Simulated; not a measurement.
# HgCl3, r2SCAN: a self-consistent calculation at fixed positions

Program: an electronic-structure code (development build), plane waves with its own PAW datasets. The system is an isolated atom, molecule or cluster in a periodic box.

## Input

Lengths are in Å, energies in eV and positions fractional. Keys for the starting density, mixing and convergence are left out.

```yaml
crystal:
  lattice:
    - [12.052136, 0.0, 0.0]
    - [0.0, 12.282877, 0.0]
    - [0.0, 0.0, 10.16273]
  atoms:
    - { symbol: Hg, position: [0.538518202, 0.486218465, 0.517491631] }
    - { symbol: Cl, position: [0.35214477, 0.474243632, 0.582386168] }
    - { symbol: Cl, position: [0.596723364, 0.654470452, 0.417613832] }
    - { symbol: Cl, position: [0.64785523, 0.345529548, 0.562398429] }
kpoints:
  mp_grid: { grid: [1, 1, 1], shift: [0.0, 0.0, 0.0] }
magnetization:
  spin_polarized: false
scf:
  occupations: { method: gaussian, width: 0.0416 }
  lower_state_search: "off"
hamiltonian:
  pseudopotentials: { kind: paw }
  xc: r2scan
basis:
  ecutwfc: 500
```

## Result

- Free energy: -17078.7059 eV per cell, -4269.6765 eV per atom (its zero depends on the PAW datasets)
- Energy extrapolated to zero smearing: -17078.6886 eV per cell
- Valence electrons: 41
- k-points at the start of the run: 1
- Spin: not polarised

Electrons near each atom are the smooth valence density's integral over a sphere (radii in Å: Hg 1.40, Cl 1.28). The spheres may overlap, only waves up to 11 Å⁻¹ are summed, and the values aren't ionic charges.

| Atom | Electrons |
|---|---|
| Hg 1 | 18.68 |
| Cl 2 | 6.13 |
| Cl 3 | 6.10 |
| Cl 4 | 6.22 |

Long-wave Fourier components of the smooth valence density, as its integral over the cell times exp(-iG·r), in electrons:

| h k l | d, Å | Re | Im |
|---|---|---|---|
| 0 1 0 | 12.283 | -33.4 | -2.72 |
| 1 0 0 | 12.052 | -32.2 | 8.41 |
| 0 0 1 | 10.163 | -36.4 | 4.61 |
| 1 1 0 | 8.603 | 27.7 | -3.32 |
| 1 -1 0 | 8.603 | 26.1 | -5.27 |
| 0 1 1 | 7.830 | 35.3 | -1.96 |
| 0 1 -1 | 7.830 | 24.7 | 7.42 |
| 1 0 1 | 7.769 | 30.9 | -10.5 |
| 1 0 -1 | 7.769 | 27.0 | -5.04 |
| 1 1 1 | 6.566 | -30.9 | 8.73 |
| 1 1 -1 | 6.566 | -19.8 | -2.57 |
| 1 -1 1 | 6.566 | -21.7 | 5.89 |
| 1 -1 -1 | 6.566 | -25.4 | 4.98 |
| 0 2 0 | 6.141 | 18.5 | 4.87 |

This state isn't known to be the ground state.
